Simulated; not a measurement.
# Ni2Fe2Tm, r2SCAN: a self-consistent calculation at fixed positions

Program: an electronic-structure code (development build), plane waves with its own PAW datasets. The cell is a known structure type with other elements put in, at an estimated volume. It was generated, and needn't be a real material.

## Input

Lengths are in Å, energies in eV and positions fractional. Keys for the starting density, mixing and convergence are left out.

```yaml
crystal:
  lattice:
    - [0.0, 3.602845, 0.0]
    - [3.602845, 0.0, 0.0]
    - [1.801422, 1.801422, -4.386932]
  atoms:
    - { symbol: Ni, position: [0.75, 0.25, 0.5] }
    - { symbol: Ni, position: [0.25, 0.75, 0.5] }
    - { symbol: Fe, position: [0.375, 0.375, 0.25] }
    - { symbol: Fe, position: [0.625, 0.625, 0.75] }
    - { symbol: Tm, position: [0.0, 0.0, 0.0] }
kpoints:
  mp_grid: { grid: [5, 5, 4], shift: [0.5, 0.5, 0.5] }
magnetization:
  spin_polarized: false
scf:
  occupations: { method: fermi_dirac }
  lower_state_search: "off"
hamiltonian:
  pseudopotentials: { kind: paw }
  xc: r2scan
basis:
  ecutwfc: 500
```

## Result

- Free energy: -33580.1845 eV per cell, -6716.0369 eV per atom (its zero depends on the PAW datasets)
- Energy extrapolated to zero smearing: -33579.9529 eV per cell
- Valence electrons: 91
- k-points at the start of the run: 30
- Spin: not polarised

Electrons near each atom are the smooth valence density's integral over a sphere (radii in Å: Ni 1.38, Fe 1.40, Tm 1.40). The spheres may overlap, only waves up to 11 Å⁻¹ are summed, and the values aren't ionic charges.

| Atom | Electrons |
|---|---|
| Ni 1 | 18.80 |
| Ni 2 | 18.80 |
| Fe 3 | 17.00 |
| Fe 4 | 17.00 |
| Tm 5 | 21.16 |

Long-wave Fourier components of the smooth valence density, as its integral over the cell times exp(-iG·r), in electrons:

| h k l | d, Å | Re | Im |
|---|---|---|---|
| 0 0 1 | 4.387 | -12.4 | 0.00 |
| 0 1 0 | 3.333 | -0.48 | 0.00 |
| 0 1 1 | 3.333 | -0.48 | 0.00 |
| 1 0 0 | 3.333 | -0.48 | 0.00 |
| 1 0 1 | 3.333 | -0.48 | 0.00 |
| 1 1 1 | 2.548 | 9.89 | 0.00 |
| 1 -1 0 | 2.548 | 9.89 | 0.00 |
| 0 1 2 | 2.271 | 26.3 | 0.00 |
| 0 1 -1 | 2.271 | 26.3 | 0.00 |
| 1 0 -1 | 2.271 | 26.3 | 0.00 |
| 1 0 2 | 2.271 | 26.3 | 0.00 |
| 1 1 0 | 2.203 | 35.2 | 0.00 |
| 1 -1 1 | 2.203 | 35.2 | 0.00 |
| 1 -1 -1 | 2.203 | 35.2 | 0.00 |

This state isn't known to be the ground state.
